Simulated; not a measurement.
# O2Ir2Te, r2SCAN with spin-orbit coupling: a self-consistent calculation at fixed positions

Program: an electronic-structure code (development build), plane waves with its own PAW datasets. The cell is a known structure type with other elements put in, then strained and with its atoms displaced. It was generated, and needn't be a real material.

## Input

Lengths are in Å, energies in eV and positions fractional. Keys for the starting density, mixing and convergence are left out.

```yaml
crystal:
  lattice:
    - [0.041798, 3.521499, 0.018351]
    - [3.676497, 0.041798, -0.020774]
    - [1.892023, 1.752607, -5.935112]
  atoms:
    - { symbol: O, position: [0.319975, 0.733561, 0.478738] }
    - { symbol: O, position: [0.758299, 0.238589, 0.512714] }
    - { symbol: Ir, position: [0.356232, 0.346931, 0.322604] }
    - { symbol: Ir, position: [0.648867, 0.650335, 0.68216] }
    - { symbol: Te, position: [0.941687, 0.982777, 0.026882] }
kpoints:
  mp_grid: { grid: [5, 5, 3], shift: [0.5, 0.5, 0.0] }
magnetization:
  noncollinear: true
  spin_orbit: true
scf:
  occupations: { method: gaussian, width: 0.0908 }
hamiltonian:
  pseudopotentials: { kind: paw_fr }
  xc: r2scan
basis:
  ecutwfc: 500
```

## Result

- Free energy: -31960.5909 eV per cell, -6392.1182 eV per atom (its zero depends on the PAW datasets)
- Energy extrapolated to zero smearing: -31960.5799 eV per cell
- Valence electrons: 62
- k-points at the start of the run: 38
- Spin: spinor wavefunctions, with every site's spin moment under 0.01 μB

Electrons near each atom are the smooth valence density's integral over a sphere (radii in Å: O 0.95, Ir 1.40, Te 1.40). The spheres may overlap, only waves up to 11 Å⁻¹ are summed, and the values aren't ionic charges.

| Atom | Electrons |
|---|---|
| O 1 | 5.77 |
| O 2 | 5.71 |
| Ir 3 | 16.01 |
| Ir 4 | 15.93 |
| Te 5 | 13.96 |

Long-wave Fourier components of the smooth valence density, as its integral over the cell times exp(-iG·r), in electrons:

| h k l | d, Å | Re | Im |
|---|---|---|---|
| 0 0 1 | 5.933 | -9.96 | -2.39 |
| 0 1 1 | 3.522 | 0.58 | -0.43 |
| 0 1 0 | 3.500 | -2.78 | 1.04 |
| 1 0 0 | 3.385 | -5.49 | 4.30 |
| 1 0 1 | 3.366 | 0.74 | 2.14 |
| 0 0 2 | 2.967 | 4.73 | -2.29 |
| 0 1 2 | 2.708 | 24.2 | -2.54 |
| 0 1 -1 | 2.677 | 24.6 | 2.62 |
| 1 0 -1 | 2.643 | 26.2 | 3.54 |
| 1 0 2 | 2.616 | 25.4 | -0.58 |
| 1 1 1 | 2.573 | 16.6 | 3.06 |
| 1 -1 0 | 2.513 | 16.9 | 4.09 |
| 1 1 2 | 2.361 | 6.12 | 0.57 |
| 1 1 0 | 2.360 | 9.21 | 2.30 |

This state isn't known to be the ground state.
